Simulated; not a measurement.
# C6NH13, r2SCAN: a self-consistent calculation at fixed positions

Program: an electronic-structure code (development build), plane waves with its own PAW datasets. The system is an isolated atom, molecule or cluster in a periodic box.

## Input

Lengths are in Å, energies in eV and positions fractional. Keys for the starting density, mixing and convergence are left out.

```yaml
crystal:
  lattice:
    - [11.516112, 0.0, 0.0]
    - [0.0, 13.781456, 0.0]
    - [0.0, 0.0, 13.875708]
  atoms:
    - { symbol: C, position: [0.508187546, 0.574371797, 0.540615419] }
    - { symbol: C, position: [0.480537615, 0.475604057, 0.531369328] }
    - { symbol: C, position: [0.480810899, 0.414037399, 0.622527291] }
    - { symbol: "N", position: [0.565223287, 0.334731465, 0.595139198] }
    - { symbol: C, position: [0.459635568, 0.627361721, 0.637627223] }
    - { symbol: C, position: [0.446035638, 0.44095875, 0.455161658] }
    - { symbol: C, position: [0.435832418, 0.510368591, 0.358674001] }
    - { symbol: H, position: [0.505491422, 0.641790917, 0.486278685] }
    - { symbol: H, position: [0.606928147, 0.581047198, 0.556808403] }
    - { symbol: H, position: [0.388231809, 0.386658199, 0.621478964] }
    - { symbol: H, position: [0.499318298, 0.441507614, 0.680124869] }
    - { symbol: H, position: [0.517980653, 0.304681469, 0.535480487] }
    - { symbol: H, position: [0.635384382, 0.351102379, 0.597221584] }
    - { symbol: H, position: [0.462504432, 0.695318531, 0.630255949] }
    - { symbol: H, position: [0.364615618, 0.599219561, 0.648124773] }
    - { symbol: H, position: [0.50116724, 0.599610003, 0.697388106] }
    - { symbol: H, position: [0.41557403, 0.372011819, 0.440032669] }
    - { symbol: H, position: [0.517540235, 0.541742666, 0.34763921] }
    - { symbol: H, position: [0.370439109, 0.560595085, 0.369892256] }
    - { symbol: H, position: [0.419449857, 0.468744993, 0.302611894] }
kpoints:
  mp_grid: { grid: [1, 1, 1], shift: [0.0, 0.0, 0.0] }
magnetization:
  spin_polarized: false
scf:
  occupations: { method: gaussian, width: 0.0605 }
  lower_state_search: "off"
hamiltonian:
  pseudopotentials: { kind: paw }
  xc: r2scan
basis:
  ecutwfc: 500
```

## Result

- Free energy: -2098.9366 eV per cell, -104.9468 eV per atom (its zero depends on the PAW datasets)
- Energy extrapolated to zero smearing: -2098.9366 eV per cell
- Valence electrons: 42
- k-points at the start of the run: 1
- Spin: not polarised

Electrons near each atom are the smooth valence density's integral over a sphere (radii in Å: C 1.06, N 1.02, H 0.66). The spheres may overlap, only waves up to 11 Å⁻¹ are summed, and the values aren't ionic charges.

| Atom | Electrons |
|---|---|
| C 1 | 4.55 |
| C 2 | 5.10 |
| C 3 | 4.82 |
| N 4 | 5.57 |
| C 5 | 4.68 |
| C 6 | 4.82 |
| C 7 | 4.73 |
| H 8 | 0.77 |
| H 9 | 0.81 |
| H 10 | 0.84 |
| H 11 | 1.16 |
| H 12 | 0.87 |
| H 13 | 1.37 |
| H 14 | 1.09 |
| H 15 | 0.80 |
| H 16 | 0.96 |
| H 17 | 0.95 |
| H 18 | 0.94 |
| H 19 | 0.95 |
| H 20 | 1.03 |

Long-wave Fourier components of the smooth valence density, as its integral over the cell times exp(-iG·r), in electrons:

| h k l | d, Å | Re | Im |
|---|---|---|---|
| 0 0 1 | 13.876 | -32.0 | 8.34 |
| 0 1 0 | 13.781 | -32.8 | -3.15 |
| 1 0 0 | 11.516 | -37.8 | -4.21 |
| 0 1 1 | 9.778 | 25.8 | -0.99 |
| 0 1 -1 | 9.778 | 24.0 | 7.49 |
| 1 0 1 | 8.862 | 26.9 | -5.24 |
| 1 0 -1 | 8.862 | 30.9 | 10.2 |
| 1 1 0 | 8.837 | 31.6 | 7.15 |
| 1 -1 0 | 8.837 | 27.6 | 1.83 |
| 1 1 1 | 7.454 | -22.9 | 0.20 |
| 1 1 -1 | 7.454 | -24.8 | -11.5 |
| 1 -1 1 | 7.454 | -18.9 | 2.18 |
| 1 -1 -1 | 7.454 | -23.6 | -2.37 |
| 0 0 2 | 6.938 | 10.7 | -11.9 |

This state isn't known to be the ground state.
